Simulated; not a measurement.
# B4P2Fe10, a composed functional +U: a self-consistent calculation at fixed positions

Program: an electronic-structure code (development build), plane waves with its own PAW datasets. The cell is strained, with displaced atoms. It was generated, and needn't be a real material.

## Input

Lengths are in Å, energies in eV and positions fractional. Keys for the starting density, mixing and convergence are left out.

```yaml
crystal:
  lattice:
    - [2.0e-05, 5.343797, 0.003417]
    - [5.345743, 2.0e-05, -0.001108]
    - [2.673925, 2.668688, -5.034321]
  atoms:
    - { symbol: B, position: [0.86991, 0.36564, 0.018508] }
    - { symbol: B, position: [0.375383, 0.128945, 0.995833] }
    - { symbol: B, position: [0.129248, 0.62535, 0.994196] }
    - { symbol: B, position: [0.622911, 0.878475, 0.994122] }
    - { symbol: P, position: [0.256569, 0.256346, 0.494168] }
    - { symbol: P, position: [0.75164, 0.746113, 0.497639] }
    - { symbol: Fe, position: [0.999865, 0.996164, 0.001771] }
    - { symbol: Fe, position: [0.506364, 0.502106, 0.009848] }
    - { symbol: Fe, position: [0.809763, 0.304008, 0.721884] }
    - { symbol: Fe, position: [0.318008, 0.481527, 0.717321] }
    - { symbol: Fe, position: [0.471181, 0.968586, 0.717377] }
    - { symbol: Fe, position: [0.958561, 0.798765, 0.723779] }
    - { symbol: Fe, position: [0.68814, 0.537112, 0.283846] }
    - { symbol: Fe, position: [0.182386, 0.683403, 0.289259] }
    - { symbol: Fe, position: [0.024124, 0.186012, 0.279426] }
    - { symbol: Fe, position: [0.50854, 0.028401, 0.285001] }
kpoints:
  mp_grid: { grid: [4, 4, 4], shift: [0.5, 0.0, 0.5] }
magnetization:
  spin_polarized: false
scf:
  occupations: { method: gaussian, width: 0.0381 }
  lower_state_search: "off"
hamiltonian:
  pseudopotentials: { kind: paw }
  xc: { exchange: r2scan, correlation: pbe }
  hubbard:
    projectors: all-electron-ortho-atomic
    sites: [{ species: Fe, l: d, u_eff: 2.74 }]
basis:
  ecutwfc: 500
```

## Result

- Free energy: -46969.7701 eV per cell, -2935.6106 eV per atom (its zero depends on the PAW datasets)
- Energy extrapolated to zero smearing: -46969.7675 eV per cell
- Valence electrons: 182
- k-points at the start of the run: 32
- Spin: not polarised

Electrons near each atom are the smooth valence density's integral over a sphere (radii in Å: B 1.15, P 1.39, Fe 1.40). The spheres may overlap, only waves up to 11 Å⁻¹ are summed, and the values aren't ionic charges.

| Atom | Electrons |
|---|---|
| B 1 | 3.35 |
| B 2 | 3.33 |
| B 3 | 3.34 |
| B 4 | 3.38 |
| P 5 | 5.67 |
| P 6 | 5.78 |
| Fe 7 | 16.82 |
| Fe 8 | 16.93 |
| Fe 9 | 16.55 |
| Fe 10 | 16.59 |
| Fe 11 | 16.59 |
| Fe 12 | 16.58 |
| Fe 13 | 16.67 |
| Fe 14 | 16.61 |
| Fe 15 | 16.61 |
| Fe 16 | 16.59 |

Eigenvalues of the Hubbard occupation matrices (for one spin):

- Fe 7 3d: 0.57 0.59 0.64 0.81 0.86
- Fe 8 3d: 0.57 0.59 0.64 0.81 0.86
- Fe 9 3d: 0.46 0.63 0.76 0.80 0.86
- Fe 10 3d: 0.47 0.63 0.75 0.81 0.84
- Fe 11 3d: 0.48 0.61 0.74 0.83 0.84
- Fe 12 3d: 0.48 0.62 0.74 0.82 0.85
- Fe 13 3d: 0.48 0.64 0.75 0.80 0.85
- Fe 14 3d: 0.51 0.61 0.72 0.82 0.85
- Fe 15 3d: 0.48 0.62 0.75 0.81 0.84
- Fe 16 3d: 0.47 0.64 0.75 0.80 0.84

Long-wave Fourier components of the smooth valence density, as its integral over the cell times exp(-iG·r), in electrons:

| h k l | d, Å | Re | Im |
|---|---|---|---|
| 0 0 1 | 5.035 | 7.77 | -0.92 |
| 1 0 0 | 4.723 | -0.79 | 0.76 |
| 0 1 1 | 4.723 | -0.36 | -0.28 |
| 0 1 0 | 4.721 | -0.79 | 2.29 |
| 1 0 1 | 4.718 | -1.19 | 0.73 |
| 1 1 1 | 3.779 | 2.49 | -0.45 |
| 1 -1 0 | 3.779 | 3.80 | -1.02 |
| 1 -1 -1 | 3.024 | 23.4 | 1.25 |
| 1 1 0 | 3.024 | 20.1 | -0.79 |
| 1 1 2 | 3.022 | 20.7 | -1.06 |
| 1 -1 1 | 3.021 | 19.9 | -2.16 |
| 1 0 -1 | 2.844 | 2.73 | 1.59 |
| 0 1 2 | 2.843 | -1.06 | 0.65 |
| 0 1 -1 | 2.842 | 1.37 | -0.68 |

This state isn't known to be the ground state.
